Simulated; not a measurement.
# Si2Os2Y, a composed functional: a self-consistent calculation at fixed positions

Program: an electronic-structure code (development build), plane waves with its own PAW datasets. The cell is a known structure type with other elements put in, at an estimated volume. It was generated, and needn't be a real material.

## Input

Lengths are in Å, energies in eV and positions fractional. Keys for the starting density, mixing and convergence are left out.

```yaml
crystal:
  lattice:
    - [0.0, 4.04239969, 0.0]
    - [4.04239969, 0.0, 0.0]
    - [2.02119984, 2.02119984, -4.87558962]
  atoms:
    - { symbol: Si, position: [0.37, 0.37, 0.26] }
    - { symbol: Si, position: [0.63, 0.63, 0.74] }
    - { symbol: Os, position: [0.75, 0.25, 0.5] }
    - { symbol: Os, position: [0.25, 0.75, 0.5] }
    - { symbol: "Y", position: [0.0, 0.0, 0.0] }
kpoints:
  mp_grid: { grid: [5, 5, 4], shift: [0.0, 0.0, 0.5] }
magnetization:
  spin_polarized: false
scf:
  occupations: { method: fermi_dirac, width: 0.0147 }
  lower_state_search: "off"
hamiltonian:
  pseudopotentials: { kind: paw }
  xc:
    exchange: { pbe: { weight: 1.0, kappa: 1.041, mu: 0.2555 } }
    correlation: pbesol
basis:
  ecutwfc: 420
```

## Result

- Free energy: -28096.9226 eV per cell, -5619.3845 eV per atom (its zero depends on the PAW datasets)
- Energy extrapolated to zero smearing: -28096.9217 eV per cell
- Valence electrons: 51
- k-points at the start of the run: 30
- Spin: not polarised

Electrons near each atom are the smooth valence density's integral over a sphere (radii in Å: Si 1.40, Os 1.40, Y 1.40). The spheres may overlap, only waves up to 11 Å⁻¹ are summed, and the values aren't ionic charges.

| Atom | Electrons |
|---|---|
| Si 1 | 4.37 |
| Si 2 | 4.37 |
| Os 3 | 15.37 |
| Os 4 | 15.37 |
| Y 5 | 8.93 |

Long-wave Fourier components of the smooth valence density, as its integral over the cell times exp(-iG·r), in electrons:

| h k l | d, Å | Re | Im |
|---|---|---|---|
| 0 0 1 | 4.876 | -18.1 | 0.00 |
| 0 1 0 | 3.734 | 4.10 | 0.00 |
| 0 1 1 | 3.734 | 4.11 | 0.00 |
| 1 0 0 | 3.734 | 4.10 | 0.00 |
| 1 0 1 | 3.734 | 4.11 | 0.00 |
| 1 1 1 | 2.858 | -10.5 | 0.00 |
| 1 -1 0 | 2.858 | -10.5 | 0.00 |
| 0 1 2 | 2.533 | 5.21 | 0.00 |
| 0 1 -1 | 2.533 | 5.20 | 0.00 |
| 1 0 2 | 2.533 | 5.21 | 0.00 |
| 1 0 -1 | 2.533 | 5.20 | 0.00 |
| 1 1 0 | 2.466 | 18.3 | 0.00 |
| 1 1 2 | 2.466 | 18.3 | 0.00 |
| 1 -1 1 | 2.466 | 18.3 | 0.00 |

This state isn't known to be the ground state.
